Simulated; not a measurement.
# Ca, PBE: a self-consistent calculation at fixed positions

Program: an electronic-structure code (development build), plane waves with its own PAW datasets. The system is an isolated atom, molecule or cluster in a periodic box.

## Input

Lengths are in Å, energies in eV and positions fractional. Keys for the starting density, mixing and convergence are left out.

```yaml
crystal:
  lattice:
    - [9.588524, 0.0, 0.0]
    - [0.0, 9.339445, 0.0]
    - [0.0, 0.0, 11.853225]
  atoms:
    - { symbol: Ca, position: [0.298381, 0.578425, 0.754616] }
kpoints:
  mp_grid: { grid: [1, 1, 1], shift: [0.0, 0.0, 0.0] }
magnetization:
  spin_polarized: false
scf:
  occupations: { method: cold, width: 0.0296 }
  lower_state_search: "off"
hamiltonian:
  pseudopotentials: { kind: paw }
  xc: pbe
basis:
  ecutwfc: 420
```

## Result

- Free energy: -1814.9968 eV per cell, -1814.9968 eV per atom (its zero depends on the PAW datasets)
- Energy extrapolated to zero smearing: -1814.9968 eV per cell
- Valence electrons: 10
- k-points at the start of the run: 1
- Spin: not polarised

Electrons near each atom are the smooth valence density's integral over a sphere (radii in Å: Ca 1.40). The spheres may overlap, only waves up to 11 Å⁻¹ are summed, and the values aren't ionic charges.

| Atom | Electrons |
|---|---|
| Ca 1 | 8.20 |

Long-wave Fourier components of the smooth valence density, as its integral over the cell times exp(-iG·r), in electrons:

| h k l | d, Å | Re | Im |
|---|---|---|---|
| 0 0 1 | 11.853 | 0.27 | 9.38 |
| 1 0 0 | 9.588 | -2.72 | -8.66 |
| 0 1 0 | 9.339 | -7.96 | 4.27 |
| 1 0 1 | 7.455 | 8.13 | -2.81 |
| 1 0 -1 | 7.455 | -8.28 | 2.33 |
| 0 1 1 | 7.336 | -4.27 | -7.42 |
| 0 1 -1 | 7.336 | 3.83 | 7.66 |
| 1 1 0 | 6.690 | 5.96 | 5.83 |
| 1 -1 0 | 6.690 | -1.56 | 8.18 |
| 0 0 2 | 5.927 | -8.01 | 0.47 |
| 1 1 1 | 5.826 | -5.40 | 5.85 |
| 1 1 -1 | 5.826 | 5.73 | -5.53 |
| 1 -1 1 | 5.826 | -7.86 | -1.27 |
| 1 -1 -1 | 5.826 | 7.77 | 1.72 |

This state isn't known to be the ground state.
